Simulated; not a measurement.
# Cs2NiCl4, r2SCAN with spin-orbit coupling: a self-consistent calculation at fixed positions

Program: an electronic-structure code (development build), plane waves with its own PAW datasets. The cell is a known structure type with other elements put in, at an estimated volume. It was generated, and needn't be a real material.

## Input

Lengths are in Å, energies in eV and positions fractional. Keys for the starting density, mixing and convergence are left out.

```yaml
crystal:
  lattice:
    - [0.0, 4.767503, 0.0]
    - [4.767503, 0.0, 0.0]
    - [2.383752, 2.383752, -7.774369]
  atoms:
    - { symbol: Cs, position: [0.35377, 0.35377, 0.29246] }
    - { symbol: Cs, position: [0.64623, 0.64623, 0.70754] }
    - { symbol: Ni, position: [0.0, 0.0, 0.0] }
    - { symbol: Cl, position: [0.5, 0.0, 0.0] }
    - { symbol: Cl, position: [0.0, 0.5, 0.0] }
    - { symbol: Cl, position: [0.15331, 0.15331, 0.69338] }
    - { symbol: Cl, position: [0.84669, 0.84669, 0.30662] }
kpoints:
  mp_grid: { grid: [4, 4, 3], shift: [0.5, 0.5, 0.5] }
magnetization:
  noncollinear: true
  spin_orbit: true
scf:
  occupations: { method: fermi_dirac }
hamiltonian:
  pseudopotentials: { kind: paw_fr }
  xc: r2scan
basis:
  ecutwfc: 500
```

## Result

- Free energy: -21533.5999 eV per cell, -3076.2286 eV per atom (its zero depends on the PAW datasets)
- Energy extrapolated to zero smearing: -21533.5884 eV per cell
- Valence electrons: 64
- k-points at the start of the run: 16
- Spin: spinor wavefunctions, with every site's spin moment under 0.01 μB

Electrons near each atom are the smooth valence density's integral over a sphere (radii in Å: Cs 1.40, Ni 1.38, Cl 1.28). The spheres may overlap, only waves up to 11 Å⁻¹ are summed, and the values aren't ionic charges.

| Atom | Electrons |
|---|---|
| Cs 1 | 6.72 |
| Cs 2 | 6.72 |
| Ni 3 | 17.45 |
| Cl 4 | 6.31 |
| Cl 5 | 6.31 |
| Cl 6 | 6.27 |
| Cl 7 | 6.27 |

Long-wave Fourier components of the smooth valence density, as its integral over the cell times exp(-iG·r), in electrons:

| h k l | d, Å | Re | Im |
|---|---|---|---|
| 0 0 1 | 7.774 | 21.5 | 0.00 |
| 0 1 0 | 4.558 | 15.1 | 0.00 |
| 0 1 1 | 4.558 | 15.1 | 0.00 |
| 1 0 0 | 4.558 | 15.1 | 0.00 |
| 1 0 1 | 4.558 | 15.1 | 0.00 |
| 0 0 2 | 3.887 | 9.24 | 0.00 |
| 0 1 2 | 3.509 | 13.4 | 0.00 |
| 0 1 -1 | 3.509 | 13.4 | 0.00 |
| 1 0 2 | 3.509 | 13.4 | 0.00 |
| 1 0 -1 | 3.509 | 13.4 | 0.00 |
| 1 1 1 | 3.371 | 21.6 | 0.00 |
| 1 -1 0 | 3.371 | 21.6 | 0.00 |
| 1 1 0 | 3.093 | 2.03 | 0.00 |
| 1 1 2 | 3.093 | 2.03 | 0.00 |

A later search on this cell and these settings reached a state 88 meV per atom lower, so the state above isn't the ground state.
